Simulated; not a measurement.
# Y3Zn3B4Lu2, PBE: a self-consistent calculation at fixed positions

Program: an electronic-structure code (development build), plane waves with its own PAW datasets. The cell is a stack of two films. It was generated, and needn't be a real material.

## Input

Lengths are in Å, energies in eV and positions fractional. Keys for the starting density, mixing and convergence are left out.

```yaml
crystal:
  lattice:
    - [3.4083, -0.040634, 0.064568]
    - [-0.043392, 3.683516, 0.007027]
    - [0.326795, 0.033304, 17.466427]
  atoms:
    - { symbol: "Y", position: [0.032508, 0.581113, 0.164619] }
    - { symbol: "Y", position: [0.128504, 0.518544, 0.375962] }
    - { symbol: "Y", position: [0.068691, 0.667639, 0.584031] }
    - { symbol: Zn, position: [0.627056, 0.095895, 0.05775] }
    - { symbol: Zn, position: [0.629314, 0.099292, 0.265916] }
    - { symbol: Zn, position: [0.608266, 0.078899, 0.480686] }
    - { symbol: B, position: [0.595451, 0.651481, 0.79427] }
    - { symbol: B, position: [0.045064, 0.525886, 0.967613] }
    - { symbol: B, position: [0.530576, 0.674997, 0.682036] }
    - { symbol: B, position: [0.110042, 0.582591, 0.850433] }
    - { symbol: Lu, position: [0.040348, 0.098993, 0.756054] }
    - { symbol: Lu, position: [0.601474, 0.155688, 0.895225] }
kpoints:
  mp_grid: { grid: [5, 5, 1], shift: [0.5, 0.5, 0.5] }
magnetization:
  spin_polarized: false
scf:
  occupations: { method: cold, width: 0.0501 }
  lower_state_search: "off"
hamiltonian:
  pseudopotentials: { kind: paw }
  xc: pbe
basis:
  ecutwfc: 420
```

## Result

- Free energy: -51590.6733 eV per cell, -4299.2228 eV per atom (its zero depends on the PAW datasets)
- Energy extrapolated to zero smearing: -51590.6739 eV per cell
- Valence electrons: 131
- k-points at the start of the run: 13
- Spin: not polarised

Electrons near each atom are the smooth valence density's integral over a sphere (radii in Å: Y 1.40, Zn 1.40, B 1.15, Lu 1.40). The spheres may overlap, only waves up to 11 Å⁻¹ are summed, and the values aren't ionic charges.

| Atom | Electrons |
|---|---|
| Y 1 | 8.87 |
| Y 2 | 8.85 |
| Y 3 | 9.03 |
| Zn 4 | 11.09 |
| Zn 5 | 11.26 |
| Zn 6 | 11.26 |
| B 7 | 2.98 |
| B 8 | 2.37 |
| B 9 | 2.68 |
| B 10 | 2.94 |
| Lu 11 | 23.23 |
| Lu 12 | 23.23 |

Long-wave Fourier components of the smooth valence density, as its integral over the cell times exp(-iG·r), in electrons:

| h k l | d, Å | Re | Im |
|---|---|---|---|
| 0 0 1 | 17.457 | 11.4 | 19.4 |
| 0 0 2 | 8.729 | -11.4 | 17.8 |
| 0 0 3 | 5.819 | -15.5 | -2.75 |
| 0 0 4 | 4.364 | 6.72 | -1.72 |
| 0 1 0 | 3.683 | 29.3 | -28.4 |
| 0 1 1 | 3.607 | 18.6 | -1.23 |
| 0 1 -1 | 3.600 | -0.48 | -31.0 |
| 0 0 5 | 3.491 | -15.2 | 4.98 |
| 1 0 0 | 3.406 | -1.36 | 16.9 |
| 0 1 2 | 3.398 | 15.3 | 12.0 |
| 0 1 -2 | 3.388 | -25.4 | -5.77 |
| 1 0 1 | 3.367 | -6.81 | 23.2 |
| 1 0 -1 | 3.319 | -15.5 | 0.37 |
| 1 0 2 | 3.214 | -29.7 | -5.28 |

This state isn't known to be the ground state.
